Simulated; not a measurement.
# Li6La2Tl4, r2SCAN: a self-consistent calculation at fixed positions

Program: an electronic-structure code (development build), plane waves with its own PAW datasets. The cell is a slab in vacuum. It was generated, and needn't be a real material.

## Input

Lengths are in Å, energies in eV and positions fractional. Keys for the starting density, mixing and convergence are left out.

```yaml
crystal:
  lattice:
    - [4.691004, 0.0, 0.0]
    - [-2.231075, 8.322355, 0.0]
    - [0.0, 0.0, 22.6188478]
  atoms:
    - { symbol: Li, position: [0.62536, 0.481752, 0.46255376] }
    - { symbol: Li, position: [0.977793, 0.243497, 0.6191842] }
    - { symbol: Li, position: [0.951599, 0.156013, 0.47095148] }
    - { symbol: Li, position: [0.308984, 0.926127, 0.62420721] }
    - { symbol: Li, position: [0.113666, 0.434363, 0.39350883] }
    - { symbol: Li, position: [0.504909, 0.209875, 0.54608815] }
    - { symbol: La, position: [0.279357, 0.815309, 0.46606197] }
    - { symbol: La, position: [0.664041, 0.58744, 0.62144378] }
    - { symbol: Tl, position: [0.472076, 0.171734, 0.40459183] }
    - { symbol: Tl, position: [0.83137, 0.93228, 0.5580828] }
    - { symbol: Tl, position: [0.740457, 0.712196, 0.37579279] }
    - { symbol: Tl, position: [0.125835, 0.480502, 0.52969237] }
kpoints:
  mp_grid: { grid: [4, 2, 1], shift: [0.0, 0.0, 0.0] }
magnetization:
  spin_polarized: false
scf:
  occupations: { method: fermi_dirac, width: 0.0309 }
  lower_state_search: "off"
hamiltonian:
  pseudopotentials: { kind: paw }
  xc: r2scan
efield:
  axis: 3
  dipole_correction: true
basis:
  ecutwfc: 500
```

## Result

- Free energy: -59593.8530 eV per cell, -4966.1544 eV per atom (its zero depends on the PAW datasets)
- Energy extrapolated to zero smearing: -59593.8373 eV per cell
- Valence electrons: 92
- k-points at the start of the run: 6
- Spin: not polarised

Electrons near each atom are the smooth valence density's integral over a sphere (radii in Å: Li 1.40, La 1.40, Tl 1.40). The spheres may overlap, only waves up to 11 Å⁻¹ are summed, and the values aren't ionic charges.

| Atom | Electrons |
|---|---|
| Li 1 | 2.73 |
| Li 2 | 2.49 |
| Li 3 | 2.70 |
| Li 4 | 2.52 |
| Li 5 | 2.46 |
| Li 6 | 2.54 |
| La 7 | 8.20 |
| La 8 | 8.13 |
| Tl 9 | 11.28 |
| Tl 10 | 11.45 |
| Tl 11 | 11.27 |
| Tl 12 | 11.45 |

Long-wave Fourier components of the smooth valence density, as its integral over the cell times exp(-iG·r), in electrons:

| h k l | d, Å | Re | Im |
|---|---|---|---|
| 0 0 1 | 22.619 | -77.9 | -2.32 |
| 0 0 2 | 11.309 | 43.6 | 3.03 |
| 0 1 0 | 8.322 | -2.72 | 10.2 |
| 0 1 1 | 7.810 | 1.37 | -9.28 |
| 0 1 -1 | 7.810 | 1.67 | -5.65 |
| 0 0 3 | 7.540 | -7.47 | -1.00 |
| 0 1 2 | 6.703 | 2.08 | 3.91 |
| 0 1 -2 | 6.703 | -0.38 | -1.17 |
| 0 0 4 | 5.655 | -14.9 | -3.50 |
| 0 1 3 | 5.588 | -4.89 | 1.41 |
| 0 1 -3 | 5.588 | 1.16 | 5.38 |
| 0 1 4 | 4.677 | 4.07 | -2.60 |
| 0 1 -4 | 4.677 | -4.24 | -4.45 |
| 1 0 0 | 4.531 | -1.57 | 7.67 |

This state isn't known to be the ground state.
